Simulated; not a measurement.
# O8H4Sn2Cs2, PBE: a self-consistent calculation at fixed positions

Program: an electronic-structure code (development build), plane waves with its own PAW datasets. The cell is a known structure type with other elements put in, then strained and with its atoms displaced. It was generated, and needn't be a real material.

## Input

Lengths are in Å, energies in eV and positions fractional. Keys for the starting density, mixing and convergence are left out.

```yaml
crystal:
  lattice:
    - [8.299977, 0.223054, 0.161221]
    - [0.179949, 6.268275, -0.045063]
    - [-1.464338, -0.074715, 4.785586]
  atoms:
    - { symbol: O, position: [0.31896, 0.746702, 0.818312] }
    - { symbol: O, position: [0.675184, 0.238624, 0.153331] }
    - { symbol: H, position: [0.346933, 0.747974, 0.192715] }
    - { symbol: H, position: [0.648026, 0.244329, 0.794056] }
    - { symbol: Sn, position: [0.23958, 0.739861, 0.515422] }
    - { symbol: Sn, position: [0.767622, 0.253374, 0.47735] }
    - { symbol: O, position: [0.380233, 0.748362, 0.373517] }
    - { symbol: O, position: [0.609615, 0.256472, 0.61676] }
    - { symbol: H, position: [0.00777, 0.503098, 0.513026] }
    - { symbol: H, position: [0.993609, 0.997865, 0.494564] }
    - { symbol: O, position: [0.131537, 0.562189, 0.421203] }
    - { symbol: O, position: [0.875709, 0.056023, 0.588974] }
    - { symbol: O, position: [0.880526, 0.461665, 0.576151] }
    - { symbol: O, position: [0.119928, 0.947377, 0.415349] }
    - { symbol: Cs, position: [0.273097, 0.240501, 0.039326] }
    - { symbol: Cs, position: [0.742629, 0.743071, 0.979072] }
kpoints:
  mp_grid: { grid: [3, 3, 4], shift: [0.5, 0.0, 0.0] }
magnetization:
  spin_polarized: false
scf:
  occupations: { method: fermi_dirac }
  lower_state_search: "off"
hamiltonian:
  pseudopotentials: { kind: paw }
  xc: pbe
basis:
  ecutwfc: 420
```

## Result

- Free energy: -27954.3076 eV per cell, -1747.1442 eV per atom (its zero depends on the PAW datasets)
- Energy extrapolated to zero smearing: -27954.1211 eV per cell
- Valence electrons: 98
- k-points at the start of the run: 19
- Spin: not polarised

Electrons near each atom are the smooth valence density's integral over a sphere (radii in Å: O 0.95, H 0.66, Sn 1.40, Cs 1.40). The spheres may overlap, only waves up to 11 Å⁻¹ are summed, and the values aren't ionic charges.

| Atom | Electrons |
|---|---|
| O 1 | 6.19 |
| O 2 | 5.95 |
| H 3 | 1.36 |
| H 4 | 1.41 |
| Sn 5 | 18.85 |
| Sn 6 | 17.18 |
| O 7 | 6.44 |
| O 8 | 6.25 |
| H 9 | 0.72 |
| H 10 | 0.77 |
| O 11 | 6.32 |
| O 12 | 6.21 |
| O 13 | 6.00 |
| O 14 | 6.04 |
| Cs 15 | 6.68 |
| Cs 16 | 6.69 |

Long-wave Fourier components of the smooth valence density, as its integral over the cell times exp(-iG·r), in electrons:

| h k l | d, Å | Re | Im |
|---|---|---|---|
| 1 0 0 | 7.976 | 4.24 | -0.51 |
| 0 1 0 | 6.261 | -0.91 | 0.69 |
| 1 1 0 | 5.046 | 33.8 | 1.45 |
| 0 0 1 | 4.813 | -32.9 | -0.77 |
| 1 -1 0 | 4.812 | -33.4 | -0.47 |
| 1 0 -1 | 4.732 | -9.90 | 0.99 |
| 2 0 0 | 3.988 | -32.2 | 1.62 |
| 1 1 -1 | 3.858 | -31.8 | -0.20 |
| 0 1 -1 | 3.845 | 2.84 | -0.42 |
| 0 1 1 | 3.787 | 0.32 | -1.65 |
| 1 0 1 | 3.698 | -17.2 | 1.17 |
| 1 -1 -1 | 3.697 | 30.9 | -1.21 |
| 2 0 -1 | 3.590 | 12.6 | -1.54 |
| 2 1 0 | 3.441 | -6.95 | -1.65 |

This state isn't known to be the ground state.
